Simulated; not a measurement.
# Ag2F8Au2, r2SCAN: a self-consistent calculation at fixed positions

Program: an electronic-structure code (development build), plane waves with its own PAW datasets. The cell is strained, with displaced atoms. It was generated, and needn't be a real material.

## Input

Lengths are in Å, energies in eV and positions fractional. Keys for the starting density, mixing and convergence are left out.

```yaml
crystal:
  lattice:
    - [-0.117849, 6.082529, 0.129318]
    - [5.641743, -0.117849, -0.181283]
    - [2.93125, 2.861568, -5.366492]
  atoms:
    - { symbol: Ag, position: [0.250736, 0.242379, 0.536383] }
    - { symbol: Ag, position: [0.765666, 0.741445, 0.482196] }
    - { symbol: F, position: [0.564847, 0.061278, 0.245528] }
    - { symbol: F, position: [0.019731, 0.190162, 0.253818] }
    - { symbol: F, position: [0.195863, 0.707004, 0.23457] }
    - { symbol: F, position: [0.712572, 0.556377, 0.254395] }
    - { symbol: F, position: [0.95652, 0.788706, 0.771482] }
    - { symbol: F, position: [0.461104, 0.935987, 0.765118] }
    - { symbol: F, position: [0.280683, 0.455447, 0.769846] }
    - { symbol: F, position: [0.787836, 0.285105, 0.752627] }
    - { symbol: Au, position: [0.503516, 0.99197, 0.992342] }
    - { symbol: Au, position: [0.994981, 0.517138, 0.010953] }
kpoints:
  mp_grid: { grid: [4, 4, 4], shift: [0.5, 0.0, 0.0] }
magnetization:
  spin_polarized: false
scf:
  occupations: { method: fermi_dirac, width: 0.0169 }
  lower_state_search: "off"
hamiltonian:
  pseudopotentials: { kind: paw }
  xc: r2scan
basis:
  ecutwfc: 500
```

## Result

- Free energy: -48003.8279 eV per cell, -4000.3190 eV per atom (its zero depends on the PAW datasets)
- Energy extrapolated to zero smearing: -48003.8279 eV per cell
- Valence electrons: 132
- k-points at the start of the run: 32
- Spin: not polarised

Electrons near each atom are the smooth valence density's integral over a sphere (radii in Å: Ag 1.40, F 0.96, Au 1.40). The spheres may overlap, only waves up to 11 Å⁻¹ are summed, and the values aren't ionic charges.

| Atom | Electrons |
|---|---|
| Ag 1 | 17.72 |
| Ag 2 | 17.77 |
| F 3 | 6.66 |
| F 4 | 6.75 |
| F 5 | 6.72 |
| F 6 | 6.71 |
| F 7 | 6.85 |
| F 8 | 6.79 |
| F 9 | 6.68 |
| F 10 | 6.76 |
| Au 11 | 18.45 |
| Au 12 | 18.51 |

Long-wave Fourier components of the smooth valence density, as the integral over the cell of the density times exp(-iG·r), in electrons:

| h k l | d, Å | Re | Im |
|---|---|---|---|
| 1 0 0 | 5.375 | 2.90 | 2.85 |
| 0 0 1 | 5.329 | 2.17 | 1.37 |
| 1 0 1 | 5.185 | 5.87 | -3.61 |
| 0 1 1 | 5.112 | 5.16 | 4.80 |
| 0 1 0 | 4.854 | 0.43 | 3.10 |
| 1 -1 0 | 4.210 | -10.8 | -2.80 |
| 1 1 1 | 4.053 | -8.40 | -0.39 |
| 1 -1 -1 | 3.433 | -51.7 | 0.54 |
| 1 1 2 | 3.253 | -51.6 | 1.35 |
| 1 1 0 | 3.200 | -49.4 | 2.14 |
| 1 -1 1 | 3.188 | -51.9 | 3.22 |
| 1 0 -1 | 3.124 | -7.19 | 1.67 |
| 0 1 2 | 3.093 | -9.15 | 4.62 |
| 2 0 1 | 3.037 | 27.3 | -3.99 |

This state isn't known to be the ground state.
